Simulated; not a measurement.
# ZrO4H4, revPBE: a self-consistent calculation at fixed positions

Program: an electronic-structure code (development build), plane waves with its own PAW datasets. The system is an isolated atom, molecule or cluster in a periodic box.

## Input

Lengths are in Å, energies in eV and positions fractional. Keys for the starting density, mixing and convergence are left out.

```yaml
crystal:
  lattice:
    - [13.919195, 0.0, 0.0]
    - [0.0, 13.919195, 0.0]
    - [0.0, 0.0, 13.919195]
  atoms:
    - { symbol: Zr, position: [0.5, 0.5, 0.5] }
    - { symbol: O, position: [0.5973871, 0.5973871, 0.5973871] }
    - { symbol: H, position: [0.588583079, 0.588583079, 0.666013955] }
    - { symbol: O, position: [0.5973871, 0.4026129, 0.4026129] }
    - { symbol: H, position: [0.640203663, 0.359796337, 0.437227213] }
    - { symbol: O, position: [0.4026129, 0.5973871, 0.4026129] }
    - { symbol: H, position: [0.359796337, 0.640203663, 0.437227213] }
    - { symbol: O, position: [0.4026129, 0.4026129, 0.5973871] }
    - { symbol: H, position: [0.411416921, 0.411416921, 0.666013955] }
kpoints:
  mp_grid: { grid: [1, 1, 1], shift: [0.0, 0.0, 0.0] }
magnetization:
  spin_polarized: false
scf:
  occupations: { method: gaussian, width: 0.0647 }
  lower_state_search: "off"
hamiltonian:
  pseudopotentials: { kind: paw }
  xc: revpbe
basis:
  ecutwfc: 420
```

## Result

- Free energy: -6528.0197 eV per cell, -725.3355 eV per atom (its zero depends on the PAW datasets)
- Energy extrapolated to zero smearing: -6528.0197 eV per cell
- Valence electrons: 40
- k-points at the start of the run: 1
- Spin: not polarised

Electrons near each atom are the smooth valence density's integral over a sphere (radii in Å: Zr 1.40, O 0.95, H 0.66). The spheres may overlap, only waves up to 11 Å⁻¹ are summed, and the values aren't ionic charges.

| Atom | Electrons |
|---|---|
| Zr 1 | 9.49 |
| O 2 | 5.71 |
| H 3 | 1.04 |
| O 4 | 5.71 |
| H 5 | 1.04 |
| O 6 | 5.71 |
| H 7 | 1.04 |
| O 8 | 5.71 |
| H 9 | 1.04 |

Long-wave Fourier components of the smooth valence density, as its integral over the cell times exp(-iG·r), in electrons:

| h k l | d, Å | Re | Im |
|---|---|---|---|
| 0 0 1 | 13.919 | -33.6 | 0.73 |
| 0 1 0 | 13.919 | -33.7 | 0.00 |
| 1 0 0 | 13.919 | -33.7 | 0.00 |
| 0 1 1 | 9.842 | 28.5 | -0.72 |
| 0 1 -1 | 9.842 | 28.5 | 0.72 |
| 1 0 1 | 9.842 | 28.5 | -0.72 |
| 1 0 -1 | 9.842 | 28.5 | 0.72 |
| 1 1 0 | 9.842 | 29.0 | 0.00 |
| 1 -1 0 | 9.842 | 28.2 | 0.00 |
| 1 1 1 | 8.036 | -24.9 | -4.67 |
| 1 1 -1 | 8.036 | -24.9 | 4.67 |
| 1 -1 1 | 8.036 | -23.9 | 6.03 |
| 1 -1 -1 | 8.036 | -23.9 | -6.03 |
| 0 0 2 | 6.960 | 18.1 | -0.39 |

This state isn't known to be the ground state.
